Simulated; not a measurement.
# P8V2, PBE: a self-consistent calculation at fixed positions

Program: an electronic-structure code (development build), plane waves with its own PAW datasets. The cell is strained, with displaced atoms. It was generated, and needn't be a real material.

## Input

Lengths are in Å, energies in eV and positions fractional. Keys for the starting density, mixing and convergence are left out.

```yaml
crystal:
  lattice:
    - [5.176901, 0.069395, 0.084489]
    - [2.515895, -5.410341, 0.015955]
    - [1.973442, 0.001372, -5.382051]
  atoms:
    - { symbol: P, position: [0.482644, 0.554858, 0.824399] }
    - { symbol: P, position: [0.949481, 0.55944, 0.678408] }
    - { symbol: P, position: [0.506391, 0.456417, 0.189928] }
    - { symbol: P, position: [0.065216, 0.426622, 0.299402] }
    - { symbol: V, position: [0.077208, 0.858255, 0.749704] }
    - { symbol: V, position: [0.947179, 0.124439, 0.247423] }
    - { symbol: P, position: [0.360284, 0.817527, 0.320264] }
    - { symbol: P, position: [0.815344, 0.823869, 0.177884] }
    - { symbol: P, position: [0.62746, 0.18717, 0.678003] }
    - { symbol: P, position: [0.186503, 0.18398, 0.819306] }
kpoints:
  mp_grid: { grid: [4, 4, 4], shift: [0.5, 0.5, 0.5] }
magnetization:
  spin_polarized: false
scf:
  occupations: { method: fermi_dirac }
  lower_state_search: "off"
hamiltonian:
  pseudopotentials: { kind: paw }
  xc: pbe
basis:
  ecutwfc: 420
```

## Result

- Free energy: -11873.4358 eV per cell, -1187.3436 eV per atom (its zero depends on the PAW datasets)
- Energy extrapolated to zero smearing: -11873.3677 eV per cell
- Valence electrons: 66
- k-points at the start of the run: 32
- Spin: not polarised

Electrons near each atom are the smooth valence density's integral over a sphere (radii in Å: P 1.39, V 1.40). The spheres may overlap, only waves up to 11 Å⁻¹ are summed, and the values aren't ionic charges.

| Atom | Electrons |
|---|---|
| P 1 | 5.10 |
| P 2 | 4.96 |
| P 3 | 5.12 |
| P 4 | 5.00 |
| V 5 | 12.77 |
| V 6 | 12.83 |
| P 7 | 5.00 |
| P 8 | 4.83 |
| P 9 | 4.87 |
| P 10 | 4.91 |

Long-wave Fourier components of the smooth valence density, as its integral over the cell times exp(-iG·r), in electrons:

| h k l | d, Å | Re | Im |
|---|---|---|---|
| 0 1 0 | 5.443 | 7.53 | 0.67 |
| 0 0 1 | 5.413 | 0.43 | -0.30 |
| 1 0 0 | 4.507 | 17.1 | -2.16 |
| 1 1 0 | 4.413 | 17.3 | -0.23 |
| 1 0 1 | 4.124 | 5.91 | -0.71 |
| 1 1 1 | 4.072 | -6.45 | -0.14 |
| 0 1 1 | 3.856 | -9.38 | -0.79 |
| 0 1 -1 | 3.821 | 9.18 | 0.80 |
| 1 0 -1 | 3.044 | -7.30 | 0.63 |
| 1 1 -1 | 3.006 | 8.11 | -0.09 |
| 1 -1 0 | 2.954 | 6.01 | -0.37 |
| 1 2 0 | 2.875 | 4.95 | 0.58 |
| 1 -1 1 | 2.831 | 21.6 | -1.78 |
| 1 2 1 | 2.781 | -20.3 | -0.34 |

This state isn't known to be the ground state.
